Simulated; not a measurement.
# Eu2Tl2In8, PBE: a self-consistent calculation at fixed positions

Program: an electronic-structure code (development build), plane waves with its own PAW datasets. The cell is a known structure type with other elements put in, then strained and with its atoms displaced. It was generated, and needn't be a real material.

## Input

Lengths are in Å, energies in eV and positions fractional. Keys for the starting density, mixing and convergence are left out.

```yaml
crystal:
  lattice:
    - [4.877694, 0.076897, 0.083313]
    - [2.296622, -9.065089, 0.018094]
    - [-0.136436, -0.020863, -7.918311]
  atoms:
    - { symbol: Eu, position: [0.386997, 0.229151, 0.746361] }
    - { symbol: Eu, position: [0.646143, 0.736454, 0.243295] }
    - { symbol: Tl, position: [0.70838, 0.569373, 0.758522] }
    - { symbol: Tl, position: [0.252214, 0.463091, 0.250308] }
    - { symbol: In, position: [0.150985, 0.638977, 0.95411] }
    - { symbol: In, position: [0.803893, 0.360876, 0.477528] }
    - { symbol: In, position: [0.822004, 0.371007, 0.06105] }
    - { symbol: In, position: [0.160769, 0.636882, 0.553191] }
    - { symbol: In, position: [0.559385, 0.882819, 0.762399] }
    - { symbol: In, position: [0.458502, 0.11621, 0.24282] }
    - { symbol: In, position: [0.978297, 0.016217, 0.981036] }
    - { symbol: In, position: [0.995062, 0.988991, 0.511434] }
kpoints:
  mp_grid: { grid: [4, 2, 3], shift: [0.5, 0.0, 0.5] }
magnetization:
  spin_polarized: false
scf:
  occupations: { method: fermi_dirac }
  lower_state_search: "off"
hamiltonian:
  pseudopotentials: { kind: paw }
  xc: pbe
basis:
  ecutwfc: 420
```

## Result

- Free energy: -85191.1816 eV per cell, -7099.2651 eV per atom (its zero depends on the PAW datasets)
- Energy extrapolated to zero smearing: -85190.2222 eV per cell
- Valence electrons: 164
- k-points at the start of the run: 12
- Spin: not polarised

Electrons near each atom are the smooth valence density's integral over a sphere (radii in Å: Eu 1.40, Tl 1.40, In 1.40). The spheres may overlap, only waves up to 11 Å⁻¹ are summed, and the values aren't ionic charges.

| Atom | Electrons |
|---|---|
| Eu 1 | 14.69 |
| Eu 2 | 14.69 |
| Tl 3 | 11.46 |
| Tl 4 | 11.44 |
| In 5 | 11.49 |
| In 6 | 11.42 |
| In 7 | 11.44 |
| In 8 | 11.46 |
| In 9 | 11.43 |
| In 10 | 11.33 |
| In 11 | 11.34 |
| In 12 | 11.32 |

Long-wave Fourier components of the smooth valence density, as its integral over the cell times exp(-iG·r), in electrons:

| h k l | d, Å | Re | Im |
|---|---|---|---|
| 0 1 0 | 9.100 | -11.5 | 2.43 |
| 0 0 1 | 7.915 | 1.72 | 3.38 |
| 0 1 1 | 5.985 | -2.61 | 6.07 |
| 0 1 -1 | 5.959 | 3.20 | -4.62 |
| 1 0 0 | 4.745 | -0.30 | 6.19 |
| 1 1 0 | 4.671 | -7.04 | 3.46 |
| 0 2 0 | 4.550 | 6.32 | -9.11 |
| 1 0 -1 | 4.133 | -2.97 | 2.22 |
| 1 1 -1 | 4.080 | -2.56 | -3.03 |
| 1 0 1 | 4.009 | 2.54 | 0.75 |
| 1 1 1 | 3.969 | -4.13 | -0.24 |
| 0 0 2 | 3.957 | -10.7 | -3.66 |
| 0 2 1 | 3.952 | 4.82 | -4.65 |
| 0 2 -1 | 3.937 | -2.87 | -2.88 |

This state isn't known to be the ground state.
